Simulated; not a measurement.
# GaSnCa, PBE: a self-consistent calculation at fixed positions

Program: an electronic-structure code (development build), plane waves with its own PAW datasets. The cell is a crystal's, with a point defect. It was generated, and needn't be a real material.

## Input

Lengths are in Å, energies in eV and positions fractional. Keys for the starting density, mixing and convergence are left out.

```yaml
crystal:
  lattice:
    - [2.299175, 3.885401, 0.001715]
    - [-2.108582, 3.775361, 0.023493]
    - [-0.02518, 0.016828, 5.250864]
  atoms:
    - { symbol: Ga, position: [0.684614, 0.640449, 0.555221] }
    - { symbol: Sn, position: [0.339022, 0.330702, 0.408295] }
    - { symbol: Ca, position: [0.014817, 0.981372, 0.967543] }
kpoints:
  mp_grid: { grid: [5, 5, 4], shift: [0.5, 0.5, 0.0] }
magnetization:
  spin_polarized: false
scf:
  occupations: { method: gaussian, width: 0.0215 }
  lower_state_search: "off"
hamiltonian:
  pseudopotentials: { kind: paw }
  xc: pbe
basis:
  ecutwfc: 420
```

## Result

- Free energy: -11625.2434 eV per cell, -3875.0811 eV per atom (its zero depends on the PAW datasets)
- Energy extrapolated to zero smearing: -11625.2430 eV per cell
- Valence electrons: 37
- k-points at the start of the run: 51
- Spin: not polarised

Electrons near each atom are the smooth valence density's integral over a sphere (radii in Å: Ga 1.40, Sn 1.40, Ca 1.40). The spheres may overlap, only waves up to 11 Å⁻¹ are summed, and the values aren't ionic charges.

| Atom | Electrons |
|---|---|
| Ga 1 | 12.01 |
| Sn 2 | 12.34 |
| Ca 3 | 8.31 |

Long-wave Fourier components of the smooth valence density, as the integral over the cell of the density times exp(-iG·r), in electrons:

| h k l | d, Å | Re | Im |
|---|---|---|---|
| 0 0 1 | 5.251 | -12.6 | -0.80 |
| 1 0 0 | 3.902 | -2.76 | 0.43 |
| 1 1 0 | 3.827 | -2.81 | -0.38 |
| 0 1 0 | 3.737 | -4.69 | 0.15 |
| 1 0 -1 | 3.140 | 19.6 | -4.87 |
| 1 0 1 | 3.124 | 6.10 | -0.19 |
| 1 1 1 | 3.103 | 19.7 | 3.65 |
| 1 1 -1 | 3.083 | 6.09 | -0.20 |
| 0 1 1 | 3.062 | 7.83 | 1.41 |
| 0 1 -1 | 3.028 | 20.6 | -1.29 |
| 0 0 2 | 2.625 | 13.8 | 3.13 |
| 2 1 0 | 2.257 | 17.8 | -1.08 |
| 1 -1 0 | 2.202 | 17.0 | -3.19 |
| 1 0 -2 | 2.184 | -8.78 | 2.16 |

This state isn't known to be the ground state.
